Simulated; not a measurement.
# CoO3Ca2As, r2SCAN: a self-consistent calculation at fixed positions

Program: an electronic-structure code (development build), plane waves with its own PAW datasets. The cell is a crystal's, with a point defect. It was generated, and needn't be a real material.

## Input

Lengths are in Å, energies in eV and positions fractional. Keys for the starting density, mixing and convergence are left out.

```yaml
crystal:
  lattice:
    - [2.383653, 2.517148, -0.077148]
    - [2.540108, -2.683066, 0.086225]
    - [1.543755, 0.332037, -11.600446]
  atoms:
    - { symbol: Co, position: [0.696275, 0.694861, 0.497908] }
    - { symbol: O, position: [0.194872, 0.182516, 0.501583] }
    - { symbol: O, position: [0.849519, 0.842877, 0.322262] }
    - { symbol: Ca, position: [0.307457, 0.29723, 0.272748] }
    - { symbol: Ca, position: [0.187579, 0.186957, 0.722852] }
    - { symbol: O, position: [0.710983, 0.709217, 0.667186] }
    - { symbol: As, position: [0.917541, 0.515894, 0.993408] }
kpoints:
  mp_grid: { grid: [5, 5, 2], shift: [0.5, 0.5, 0.5] }
magnetization:
  spin_polarized: false
scf:
  occupations: { method: fermi_dirac }
  lower_state_search: "off"
hamiltonian:
  pseudopotentials: { kind: paw }
  xc: r2scan
basis:
  ecutwfc: 500
```

## Result

- Free energy: -15345.2488 eV per cell, -2192.1784 eV per atom (its zero depends on the PAW datasets)
- Energy extrapolated to zero smearing: -15345.1443 eV per cell
- Valence electrons: 70
- k-points at the start of the run: 25
- Spin: not polarised

Electrons near each atom are the smooth valence density's integral over a sphere (radii in Å: Co 1.39, O 0.95, Ca 1.40, As 1.40). The spheres may overlap, only waves up to 11 Å⁻¹ are summed, and the values aren't ionic charges.

| Atom | Electrons |
|---|---|
| Co 1 | 15.99 |
| O 2 | 5.42 |
| O 3 | 5.58 |
| Ca 4 | 8.36 |
| Ca 5 | 8.31 |
| O 6 | 5.58 |
| As 7 | 13.53 |

Long-wave Fourier components of the smooth valence density, as its integral over the cell times exp(-iG·r), in electrons:

| h k l | d, Å | Re | Im |
|---|---|---|---|
| 0 0 1 | 11.585 | -16.5 | 0.21 |
| 0 0 2 | 5.793 | 12.5 | 0.54 |
| 0 0 3 | 3.862 | 9.07 | 2.35 |
| 0 1 0 | 3.685 | -11.6 | 6.36 |
| 0 1 1 | 3.568 | -9.79 | -9.10 |
| 0 1 -1 | 3.457 | -8.57 | -9.43 |
| 1 0 0 | 3.430 | 8.56 | 10.5 |
| 1 0 1 | 3.418 | 10.7 | -3.52 |
| 0 1 2 | 3.189 | -14.0 | 15.3 |
| 1 0 -1 | 3.173 | 11.5 | -5.96 |
| 1 0 2 | 3.145 | 4.84 | 20.7 |
| 0 1 -2 | 3.034 | -13.9 | 13.2 |
| 0 0 4 | 2.896 | 31.5 | 2.11 |
| 1 0 -2 | 2.789 | 4.58 | 14.7 |

This state isn't known to be the ground state.
